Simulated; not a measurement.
# H2La, r2SCAN: a self-consistent calculation at fixed positions

Program: an electronic-structure code (development build), plane waves with its own PAW datasets. The cell matches entry 1538924 of the Crystallography Open Database, at 1.020 times its volume per atom.

## Input

Lengths are in Å, energies in eV and positions fractional. Keys for the starting density, mixing and convergence are left out.

```yaml
crystal:
  lattice:
    - [0.0, 2.84187606, 2.84187606]
    - [2.84187606, 0.0, 2.84187606]
    - [2.84187606, 2.84187606, 0.0]
  atoms:
    - { symbol: H, position: [0.25, 0.25, 0.25] }
    - { symbol: H, position: [0.75, 0.75, 0.75] }
    - { symbol: La, position: [0.0, 0.0, 0.0] }
kpoints:
  mp_grid: { grid: [6, 6, 6], shift: [0.0, 0.0, 0.0] }
magnetization:
  spin_polarized: false
scf:
  occupations: { method: cold, width: 0.226 }
  lower_state_search: "off"
hamiltonian:
  pseudopotentials: { kind: paw }
  xc: r2scan
basis:
  ecutwfc: 500
```

## Result

- Free energy: -6298.7855 eV per cell, -2099.5952 eV per atom (its zero depends on the PAW datasets)
- Energy extrapolated to zero smearing: -6298.7903 eV per cell
- Valence electrons: 13
- k-points at the start of the run: 16
- Spin: not polarised

Electrons near each atom are the smooth valence density's integral over a sphere (radii in Å: H 0.66, La 1.40). The spheres may overlap, only waves up to 11 Å⁻¹ are summed, and the values aren't ionic charges.

| Atom | Electrons |
|---|---|
| H 1 | 0.68 |
| H 2 | 0.68 |
| La 3 | 8.13 |

Long-wave Fourier components of the smooth valence density, as its integral over the cell times exp(-iG·r), in electrons:

| h k l | d, Å | Re | Im |
|---|---|---|---|
| 0 0 1 | 3.281 | 4.53 | 0.00 |
| 0 1 0 | 3.281 | 4.53 | 0.00 |
| 1 0 0 | 3.281 | 4.53 | 0.00 |
| 1 1 1 | 3.281 | 4.53 | 0.00 |
| 0 1 1 | 2.842 | 2.15 | 0.00 |
| 1 0 1 | 2.842 | 2.15 | 0.00 |
| 1 1 0 | 2.842 | 2.15 | 0.00 |
| 0 1 -1 | 2.010 | 2.47 | 0.00 |
| 1 0 -1 | 2.010 | 2.47 | 0.00 |
| 1 1 2 | 2.010 | 2.47 | 0.00 |
| 1 2 1 | 2.010 | 2.47 | 0.00 |
| 1 -1 0 | 2.010 | 2.47 | 0.00 |
| 2 1 1 | 2.010 | 2.47 | 0.00 |
| 0 1 2 | 1.714 | 0.63 | 0.00 |

This state isn't known to be the ground state.
